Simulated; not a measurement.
# Ce2GaBr3, PBE: a self-consistent calculation at fixed positions

Program: an electronic-structure code (development build), plane waves with its own PAW datasets. The cell is a crystal's, with a point defect. It was generated, and needn't be a real material.

## Input

Lengths are in Å, energies in eV and positions fractional. Keys for the starting density, mixing and convergence are left out.

```yaml
crystal:
  lattice:
    - [6.040611, 0.000849, 0.007226]
    - [0.000849, 5.978954, 0.05001]
    - [0.007226, 0.05001, 5.993742]
  atoms:
    - { symbol: Ce, position: [0.509002, 0.441924, 0.963841] }
    - { symbol: Ce, position: [0.020199, 0.527537, 0.454429] }
    - { symbol: Ga, position: [0.49347, 0.536405, 0.523977] }
    - { symbol: Br, position: [0.429955, 0.013429, 0.985212] }
    - { symbol: Br, position: [0.004131, 0.467407, 0.029717] }
    - { symbol: Br, position: [0.014724, 0.050373, 0.505897] }
kpoints:
  mp_grid: { grid: [3, 3, 3], shift: [0.0, 0.5, 0.5] }
magnetization:
  spin_polarized: false
scf:
  occupations: { method: fermi_dirac }
  lower_state_search: "off"
hamiltonian:
  pseudopotentials: { kind: paw }
  xc: pbe
basis:
  ecutwfc: 420
```

## Result

- Free energy: -25289.1020 eV per cell, -4214.8503 eV per atom (its zero depends on the PAW datasets)
- Energy extrapolated to zero smearing: -25288.8036 eV per cell
- Valence electrons: 58
- k-points at the start of the run: 14
- Spin: not polarised

Electrons near each atom are the smooth valence density's integral over a sphere (radii in Å: Ce 1.40, Ga 1.40, Br 1.40). The spheres may overlap, only waves up to 11 Å⁻¹ are summed, and the values aren't ionic charges.

| Atom | Electrons |
|---|---|
| Ce 1 | 9.40 |
| Ce 2 | 9.38 |
| Ga 3 | 12.01 |
| Br 4 | 6.13 |
| Br 5 | 6.24 |
| Br 6 | 6.08 |

Long-wave Fourier components of the smooth valence density, as its integral over the cell times exp(-iG·r), in electrons:

| h k l | d, Å | Re | Im |
|---|---|---|---|
| 1 0 0 | 6.041 | -5.77 | -4.25 |
| 0 0 1 | 5.993 | -6.11 | 0.95 |
| 0 1 0 | 5.978 | -23.2 | -2.47 |
| 0 1 1 | 4.268 | 6.93 | -5.58 |
| 1 0 1 | 4.260 | -7.39 | -6.25 |
| 1 1 0 | 4.250 | 6.02 | -1.89 |
| 1 0 -1 | 4.249 | -7.15 | 6.33 |
| 1 -1 0 | 4.249 | 5.93 | -0.59 |
| 0 1 -1 | 4.198 | 6.07 | -6.14 |
| 1 1 1 | 3.489 | -8.87 | 6.28 |
| 1 -1 -1 | 3.483 | -9.32 | -11.3 |
| 1 -1 1 | 3.450 | -8.51 | -1.71 |
| 1 1 -1 | 3.445 | -9.61 | -3.22 |
| 2 0 0 | 3.020 | 25.7 | 0.67 |

This state isn't known to be the ground state.
